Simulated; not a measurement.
# BiAgBaCsCl6, PBE: a self-consistent calculation at fixed positions

Program: an electronic-structure code (development build), plane waves with its own PAW datasets. The cell is a crystal's, with a point defect. It was generated, and needn't be a real material.

## Input

Lengths are in Å, energies in eV and positions fractional. Keys for the starting density, mixing and convergence are left out.

```yaml
crystal:
  lattice:
    - [0.011242, 4.937336, 5.174537]
    - [5.13796, -0.15682, 5.3426]
    - [5.126692, 5.094131, -0.145552]
  atoms:
    - { symbol: Bi, position: [0.02142, 0.004152, 0.963804] }
    - { symbol: Ag, position: [0.483913, 0.527804, 0.513076] }
    - { symbol: Ba, position: [0.744217, 0.769348, 0.726903] }
    - { symbol: Cs, position: [0.23779, 0.234842, 0.287532] }
    - { symbol: Cl, position: [0.731894, 0.738019, 0.274364] }
    - { symbol: Cl, position: [0.253625, 0.260509, 0.719644] }
    - { symbol: Cl, position: [0.274921, 0.741468, 0.741207] }
    - { symbol: Cl, position: [0.722399, 0.263554, 0.237227] }
    - { symbol: Cl, position: [0.731216, 0.246571, 0.757423] }
    - { symbol: Cl, position: [0.218822, 0.746407, 0.265312] }
kpoints:
  mp_grid: { grid: [3, 3, 3], shift: [0.5, 0.5, 0.5] }
magnetization:
  spin_polarized: false
scf:
  occupations: { method: fermi_dirac }
  lower_state_search: "off"
hamiltonian:
  pseudopotentials: { kind: paw }
  xc: pbe
basis:
  ecutwfc: 420
```

## Result

- Free energy: -38095.8665 eV per cell, -3809.5866 eV per atom (its zero depends on the PAW datasets)
- Energy extrapolated to zero smearing: -38095.8188 eV per cell
- Valence electrons: 95
- k-points at the start of the run: 14
- Spin: not polarised

Electrons near each atom are the smooth valence density's integral over a sphere (radii in Å: Bi 1.40, Ag 1.40, Ba 1.40, Cs 1.40, Cl 1.28). The spheres may overlap, only waves up to 11 Å⁻¹ are summed, and the values aren't ionic charges.

| Atom | Electrons |
|---|---|
| Bi 1 | 12.87 |
| Ag 2 | 18.24 |
| Ba 3 | 7.25 |
| Cs 4 | 6.70 |
| Cl 5 | 6.25 |
| Cl 6 | 6.26 |
| Cl 7 | 6.40 |
| Cl 8 | 6.22 |
| Cl 9 | 6.30 |
| Cl 10 | 6.27 |

Long-wave Fourier components of the smooth valence density, as its integral over the cell times exp(-iG·r), in electrons:

| h k l | d, Å | Re | Im |
|---|---|---|---|
| 0 1 0 | 6.108 | -4.50 | 3.08 |
| 0 0 1 | 6.091 | -9.65 | 4.61 |
| 1 1 1 | 5.870 | -1.73 | 3.06 |
| 1 0 0 | 5.854 | -6.69 | -2.76 |
| 1 1 0 | 5.324 | 26.8 | -2.16 |
| 0 1 1 | 5.127 | 26.1 | -2.02 |
| 1 0 1 | 5.087 | 26.7 | 1.74 |
| 0 1 -1 | 3.794 | 23.6 | -5.15 |
| 1 2 1 | 3.701 | 22.8 | -4.29 |
| 1 0 -1 | 3.685 | 22.6 | 2.39 |
| 1 1 2 | 3.611 | 22.2 | -1.59 |
| 1 -1 0 | 3.611 | 23.0 | 2.45 |
| 2 1 1 | 3.572 | 23.0 | -3.62 |
| 1 2 0 | 3.245 | -4.77 | 1.22 |

This state isn't known to be the ground state.
